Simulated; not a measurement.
# FeBe15S16, PBE +U: a self-consistent calculation at fixed positions

Program: an electronic-structure code (development build), plane waves with its own PAW datasets. The cell is a crystal's, with a point defect. It was generated, and needn't be a real material.

## Input

Lengths are in Å, energies in eV and positions fractional. Keys for the starting density, mixing and convergence are left out.

```yaml
crystal:
  lattice:
    - [-4.86509249, 4.86509249, 4.86509249]
    - [4.86509249, -4.86509249, 4.86509249]
    - [4.86509249, 4.86509249, -4.86509249]
  atoms:
    - { symbol: Fe, position: [0.0, 0.0, 0.0], spin: 5.0 }
    - { symbol: Be, position: [0.0, 0.25, 0.75] }
    - { symbol: Be, position: [0.0, 0.5, 0.5] }
    - { symbol: Be, position: [0.0, 0.75, 0.25] }
    - { symbol: Be, position: [0.25, 0.0, 0.75] }
    - { symbol: Be, position: [0.25, 0.25, 0.5] }
    - { symbol: Be, position: [0.25, 0.5, 0.25] }
    - { symbol: Be, position: [0.25, 0.75, 0.0] }
    - { symbol: Be, position: [0.5, 0.0, 0.5] }
    - { symbol: Be, position: [0.5, 0.25, 0.25] }
    - { symbol: Be, position: [0.5, 0.5, 0.0] }
    - { symbol: Be, position: [0.5, 0.75, 0.75] }
    - { symbol: Be, position: [0.75, 0.0, 0.25] }
    - { symbol: Be, position: [0.75, 0.25, 0.0] }
    - { symbol: Be, position: [0.75, 0.5, 0.75] }
    - { symbol: Be, position: [0.75, 0.75, 0.5] }
    - { symbol: S, position: [0.25, 0.25, 0.25] }
    - { symbol: S, position: [0.25, 0.5, 0.0] }
    - { symbol: S, position: [0.25, 0.75, 0.75] }
    - { symbol: S, position: [0.25, 0.0, 0.5] }
    - { symbol: S, position: [0.5, 0.25, 0.0] }
    - { symbol: S, position: [0.5, 0.5, 0.75] }
    - { symbol: S, position: [0.5, 0.75, 0.5] }
    - { symbol: S, position: [0.5, 0.0, 0.25] }
    - { symbol: S, position: [0.75, 0.25, 0.75] }
    - { symbol: S, position: [0.75, 0.5, 0.5] }
    - { symbol: S, position: [0.75, 0.75, 0.25] }
    - { symbol: S, position: [0.75, 0.0, 0.0] }
    - { symbol: S, position: [0.0, 0.25, 0.5] }
    - { symbol: S, position: [0.0, 0.5, 0.25] }
    - { symbol: S, position: [0.0, 0.75, 0.0] }
    - { symbol: S, position: [0.0, 0.0, 0.75] }
kpoints:
  mp_grid: { grid: [3, 3, 3], shift: [0.0, 0.0, 0.0] }
magnetization:
  spin_polarized: true
scf:
  occupations: { method: fermi_dirac }
hamiltonian:
  pseudopotentials: { kind: paw }
  xc: pbe
  hubbard:
    projectors: all-electron-ortho-atomic
    sites: [{ species: Fe, l: d, u_eff: 3.48 }]
basis:
  ecutwfc: 420
total_charge: 1
```

## Result

- Free energy: -20340.8251 eV per cell, -635.6508 eV per atom (its zero depends on the PAW datasets)
- Energy extrapolated to zero smearing: -20340.8230 eV per cell
- Valence electrons: 141
- k-points at the start of the run: 4
- Spin: collinear
- Total spin moment of the cell: about 5.0 μB

Electrons near each atom are the smooth valence density's integral over a sphere (radii in Å: Fe 1.40, Be 1.31, S 1.32). The spheres may overlap, only waves up to 11 Å⁻¹ are summed, and the values aren't ionic charges. The spin moments are the program's own, from other spheres that don't overlap.

| Atom | Electrons | Spin moment, μB |
|---|---|---|
| Fe 1 | 16.29 | 3.33 |
| Be 2 | 2.37 | 0.01 |
| Be 3 | 2.37 | 0.00 |
| Be 4 | 2.37 | 0.01 |
| Be 5 | 2.37 | 0.01 |
| Be 6 | 2.37 | 0.01 |
| Be 7 | 2.37 | 0.01 |
| Be 8 | 2.37 | 0.01 |
| Be 9 | 2.37 | 0.00 |
| Be 10 | 2.37 | 0.01 |
| Be 11 | 2.37 | 0.00 |
| Be 12 | 2.37 | 0.01 |
| Be 13 | 2.37 | 0.01 |
| Be 14 | 2.37 | 0.01 |
| Be 15 | 2.37 | 0.01 |
| Be 16 | 2.37 | 0.01 |
| S 17 | 5.67 | 0.11 |
| S 18 | 5.56 | 0.01 |
| S 19 | 5.56 | 0.01 |
| S 20 | 5.56 | 0.01 |
| S 21 | 5.56 | 0.01 |
| S 22 | 5.56 | 0.01 |
| S 23 | 5.56 | 0.01 |
| S 24 | 5.56 | 0.01 |
| S 25 | 5.56 | 0.01 |
| S 26 | 5.56 | 0.01 |
| S 27 | 5.56 | 0.01 |
| S 28 | 5.67 | 0.11 |
| S 29 | 5.56 | 0.01 |
| S 30 | 5.56 | 0.01 |
| S 31 | 5.67 | 0.11 |
| S 32 | 5.67 | 0.11 |

Eigenvalues of the Hubbard occupation matrices (spin up; spin down):

- Fe 1 3d: 0.98 0.98 0.98 0.99 0.99; 0.12 0.12 0.37 0.37 0.37

Long-wave Fourier components of the smooth valence density, as its integral over the cell times exp(-iG·r), in electrons:

| h k l | d, Å | Re | Im |
|---|---|---|---|
| 0 0 1 | 6.880 | 13.1 | 0.00 |
| 0 1 0 | 6.880 | 13.1 | 0.00 |
| 0 1 -1 | 6.880 | 13.1 | 0.00 |
| 1 0 0 | 6.880 | 13.1 | 0.00 |
| 1 0 -1 | 6.880 | 13.1 | 0.00 |
| 1 -1 0 | 6.880 | 13.1 | 0.00 |
| 1 1 -1 | 4.865 | 12.5 | 0.00 |
| 1 -1 1 | 4.865 | 12.5 | 0.00 |
| 1 -1 -1 | 4.865 | 12.5 | 0.00 |
| 2 0 -1 | 3.972 | 11.9 | 0.10 |
| 2 -1 0 | 3.972 | 11.9 | 0.10 |
| 2 -1 -1 | 3.972 | 11.9 | 0.10 |
| 0 1 1 | 3.972 | 11.9 | -0.10 |
| 0 1 -2 | 3.972 | 11.9 | -0.10 |

This state isn't known to be the ground state.
